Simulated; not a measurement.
# TmRh2Ge2, r2SCAN: a self-consistent calculation at fixed positions

Program: an electronic-structure code (development build), plane waves with its own PAW datasets. The cell is disordered. It was generated, and needn't be a real material.

## Input

Lengths are in Å, energies in eV and positions fractional. Keys for the starting density, mixing and convergence are left out.

```yaml
crystal:
  lattice:
    - [4.338176, 0.291683, 0.351461]
    - [0.440771, 3.840809, -0.041809]
    - [0.081355, 0.760046, 5.311174]
  atoms:
    - { symbol: Tm, position: [0.626949, 0.038433, 0.322964] }
    - { symbol: Rh, position: [0.591285, 0.626715, 0.941237] }
    - { symbol: Rh, position: [0.062346, 0.44545, 0.41182] }
    - { symbol: Ge, position: [0.01805, 0.869506, 0.709529] }
    - { symbol: Ge, position: [0.350788, 0.219435, 0.7791] }
kpoints:
  mp_grid: { grid: [4, 5, 4], shift: [0.5, 0.0, 0.5] }
magnetization:
  spin_polarized: false
scf:
  occupations: { method: gaussian, width: 0.0411 }
  lower_state_search: standard
hamiltonian:
  pseudopotentials: { kind: paw }
  xc: r2scan
basis:
  ecutwfc: 500
```

## Result

- Free energy: -34358.4009 eV per cell, -6871.6802 eV per atom (its zero depends on the PAW datasets)
- Energy extrapolated to zero smearing: -34358.3909 eV per cell
- Valence electrons: 85
- k-points at the start of the run: 40
- Spin: not polarised

Electrons near each atom are the smooth valence density's integral over a sphere (radii in Å: Tm 1.40, Rh 1.40, Ge 1.40). The spheres may overlap, only waves up to 11 Å⁻¹ are summed, and the values aren't ionic charges.

| Atom | Electrons |
|---|---|
| Tm 1 | 21.13 |
| Rh 2 | 16.45 |
| Rh 3 | 16.48 |
| Ge 4 | 13.47 |
| Ge 5 | 13.54 |

Long-wave Fourier components of the smooth valence density, as its integral over the cell times exp(-iG·r), in electrons:

| h k l | d, Å | Re | Im |
|---|---|---|---|
| 0 0 1 | 5.301 | -8.47 | 3.47 |
| 1 0 0 | 4.277 | -7.28 | 5.00 |
| 0 1 0 | 3.778 | 5.92 | -2.16 |
| 1 0 1 | 3.472 | -1.77 | 8.49 |
| 0 1 1 | 3.260 | -12.7 | 6.08 |
| 1 0 -1 | 3.202 | -31.4 | -2.08 |
| 1 1 0 | 3.101 | -18.4 | 14.2 |
| 0 1 -1 | 2.921 | -0.94 | 11.2 |
| 1 1 1 | 2.878 | 16.8 | -4.91 |
| 0 0 2 | 2.650 | -13.6 | 25.5 |
| 1 -1 0 | 2.622 | 1.32 | 2.35 |
| 1 1 -1 | 2.513 | 4.17 | -25.2 |
| 1 -1 -1 | 2.378 | -3.33 | -32.6 |
| 1 0 2 | 2.341 | -4.42 | -7.96 |

This state isn't known to be the ground state.
